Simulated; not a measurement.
# Hg4Ru4Se4Cu4, a composed functional: a self-consistent calculation at fixed positions

Program: an electronic-structure code (development build), plane waves with its own PAW datasets. The cell is a known structure type with other elements put in, then strained and with its atoms displaced. It was generated, and needn't be a real material.

## Input

Lengths are in Å, energies in eV and positions fractional. Keys for the starting density, mixing and convergence are left out.

```yaml
crystal:
  lattice:
    - [9.507931, -0.000227, 0.0]
    - [-0.000208, 8.725146, -0.00029]
    - [0.0, -0.000131, 3.931194]
  atoms:
    - { symbol: Hg, position: [0.258539, 0.21842, 0.500372] }
    - { symbol: Hg, position: [0.733305, 0.765373, 0.48461] }
    - { symbol: Ru, position: [0.25287, 0.973126, 0.02333] }
    - { symbol: Ru, position: [0.738006, 0.039773, 0.033401] }
    - { symbol: Hg, position: [0.521859, 0.496971, 0.507018] }
    - { symbol: Hg, position: [0.989387, 0.496367, 0.474204] }
    - { symbol: Se, position: [0.478731, 0.233941, 0.505027] }
    - { symbol: Se, position: [0.52308, 0.754857, 0.493526] }
    - { symbol: Se, position: [0.973352, 0.740598, 0.469011] }
    - { symbol: Se, position: [0.015787, 0.243104, 0.481128] }
    - { symbol: Ru, position: [0.234201, 0.537142, 0.030303] }
    - { symbol: Ru, position: [0.734958, 0.458646, 0.987656] }
    - { symbol: Cu, position: [0.596403, 0.227102, 0.014447] }
    - { symbol: Cu, position: [0.419488, 0.813852, 0.024969] }
    - { symbol: Cu, position: [0.082588, 0.820038, 0.036995] }
    - { symbol: Cu, position: [0.935101, 0.187323, 0.018238] }
kpoints:
  mp_grid: { grid: [2, 2, 5], shift: [0.0, 0.5, 0.5] }
magnetization:
  spin_polarized: false
scf:
  occupations: { method: fermi_dirac }
  lower_state_search: "off"
hamiltonian:
  pseudopotentials: { kind: paw }
  xc: { exchange: { b88: 0.2, slater: 0.8 }, correlation: lda }
basis:
  ecutwfc: 420
```

## Result

- Free energy: -125536.7767 eV per cell, -7846.0485 eV per atom (its zero depends on the PAW datasets)
- Energy extrapolated to zero smearing: -125536.3268 eV per cell
- Valence electrons: 284
- k-points at the start of the run: 10
- Spin: not polarised

Electrons near each atom are the smooth valence density's integral over a sphere (radii in Å: Hg 1.40, Ru 1.40, Se 1.40, Cu 1.40). The spheres may overlap, only waves up to 11 Å⁻¹ are summed, and the values aren't ionic charges.

| Atom | Electrons |
|---|---|
| Hg 1 | 19.15 |
| Hg 2 | 19.29 |
| Ru 3 | 15.30 |
| Ru 4 | 15.07 |
| Hg 5 | 18.98 |
| Hg 6 | 19.15 |
| Se 7 | 15.89 |
| Se 8 | 16.33 |
| Se 9 | 15.91 |
| Se 10 | 15.89 |
| Ru 11 | 14.64 |
| Ru 12 | 14.85 |
| Cu 13 | 19.32 |
| Cu 14 | 19.22 |
| Cu 15 | 19.20 |
| Cu 16 | 19.18 |

Long-wave Fourier components of the smooth valence density, as its integral over the cell times exp(-iG·r), in electrons:

| h k l | d, Å | Re | Im |
|---|---|---|---|
| 1 0 0 | 9.508 | -2.53 | 4.67 |
| 0 1 0 | 8.725 | -5.38 | -3.62 |
| 1 -1 0 | 6.429 | -1.82 | -7.69 |
| 1 1 0 | 6.428 | 3.31 | -10.2 |
| 2 0 0 | 4.754 | 35.2 | -12.6 |
| 0 2 0 | 4.363 | -55.2 | 0.78 |
| 2 -1 0 | 4.175 | -21.8 | 7.43 |
| 2 1 0 | 4.174 | -21.1 | 6.71 |
| 1 -2 0 | 3.965 | -3.92 | 4.84 |
| 1 2 0 | 3.965 | 12.8 | -10.2 |
| 0 0 1 | 3.931 | 0.90 | -22.2 |
| 1 0 -1 | 3.633 | 4.71 | 4.30 |
| 1 0 1 | 3.633 | 0.86 | -11.6 |
| 0 1 -1 | 3.584 | 37.3 | 1.95 |

This state isn't known to be the ground state.
